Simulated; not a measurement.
# TmRh2V2, a composed functional +U: a self-consistent calculation at fixed positions

Program: an electronic-structure code (development build), plane waves with its own PAW datasets. The cell is a slab in vacuum. It was generated, and needn't be a real material.

## Input

Lengths are in Å, energies in eV and positions fractional. Keys for the starting density, mixing and convergence are left out.

```yaml
crystal:
  lattice:
    - [3.943249, 0.0, 0.0]
    - [1.8148, 5.083994, 0.0]
    - [0.0, 0.0, 19.61524319]
  atoms:
    - { symbol: Tm, position: [0.87604, 0.249643, 0.56666354] }
    - { symbol: Rh, position: [0.154497, 0.692067, 0.51829452] }
    - { symbol: Rh, position: [0.750436, 0.528491, 0.43333646] }
    - { symbol: V, position: [0.3395, 0.320617, 0.44450282] }
    - { symbol: V, position: [0.540952, 0.899409, 0.49643856] }
kpoints:
  mp_grid: { grid: [5, 4, 1], shift: [0.0, 0.5, 0.0] }
magnetization:
  spin_polarized: false
scf:
  occupations: { method: fermi_dirac }
hamiltonian:
  pseudopotentials: { kind: paw }
  xc:
    exchange: { pbe: { weight: 1.0, kappa: 0.977, mu: 0.2321 } }
    correlation: lyp
  hubbard:
    projectors: all-electron-ortho-atomic
    sites:
      - { species: Tm, l: f, u_eff: 5.33 }
      - { species: V, l: d, u_eff: 4.88 }
efield:
  axis: 3
  dipole_correction: true
basis:
  ecutwfc: 420
```

## Result

- Free energy: -31568.1933 eV per cell, -6313.6387 eV per atom (its zero depends on the PAW datasets)
- Energy extrapolated to zero smearing: -31568.0808 eV per cell
- Valence electrons: 83
- k-points at the start of the run: 10
- Spin: not polarised

Electrons near each atom are the smooth valence density's integral over a sphere (radii in Å: Tm 1.40, Rh 1.40, V 1.40). The spheres may overlap, only waves up to 11 Å⁻¹ are summed, and the values aren't ionic charges.

| Atom | Electrons |
|---|---|
| Tm 1 | 20.93 |
| Rh 2 | 16.67 |
| Rh 3 | 16.71 |
| V 4 | 12.69 |
| V 5 | 12.82 |

Eigenvalues of the Hubbard occupation matrices (for one spin):

- Tm 1 4f: 0.37 1.00 1.00 1.00 1.00 1.00 1.00
- V 4 3d: 0.14 0.17 0.31 0.38 0.87
- V 5 3d: 0.12 0.19 0.23 0.55 0.82

Long-wave Fourier components of the smooth valence density, as its integral over the cell times exp(-iG·r), in electrons:

| h k l | d, Å | Re | Im |
|---|---|---|---|
| 0 0 1 | 19.615 | -77.7 | -0.37 |
| 0 0 2 | 9.808 | 63.2 | 0.53 |
| 0 0 3 | 6.538 | -43.2 | -0.34 |
| 0 1 0 | 5.084 | -15.0 | -6.84 |
| 0 1 1 | 4.921 | 17.5 | 11.4 |
| 0 1 -1 | 4.921 | 9.22 | -1.52 |
| 0 0 4 | 4.904 | 22.0 | -0.16 |
| 0 1 2 | 4.514 | -15.9 | -11.1 |
| 0 1 -2 | 4.514 | -1.71 | 11.7 |
| 0 1 3 | 4.013 | 10.5 | 6.10 |
| 0 1 -3 | 4.013 | -5.48 | -21.4 |
| 0 0 5 | 3.923 | -3.64 | 0.80 |
| 1 0 0 | 3.714 | 5.33 | 8.80 |
| 1 0 1 | 3.649 | -5.88 | 0.47 |

This state isn't known to be the ground state.
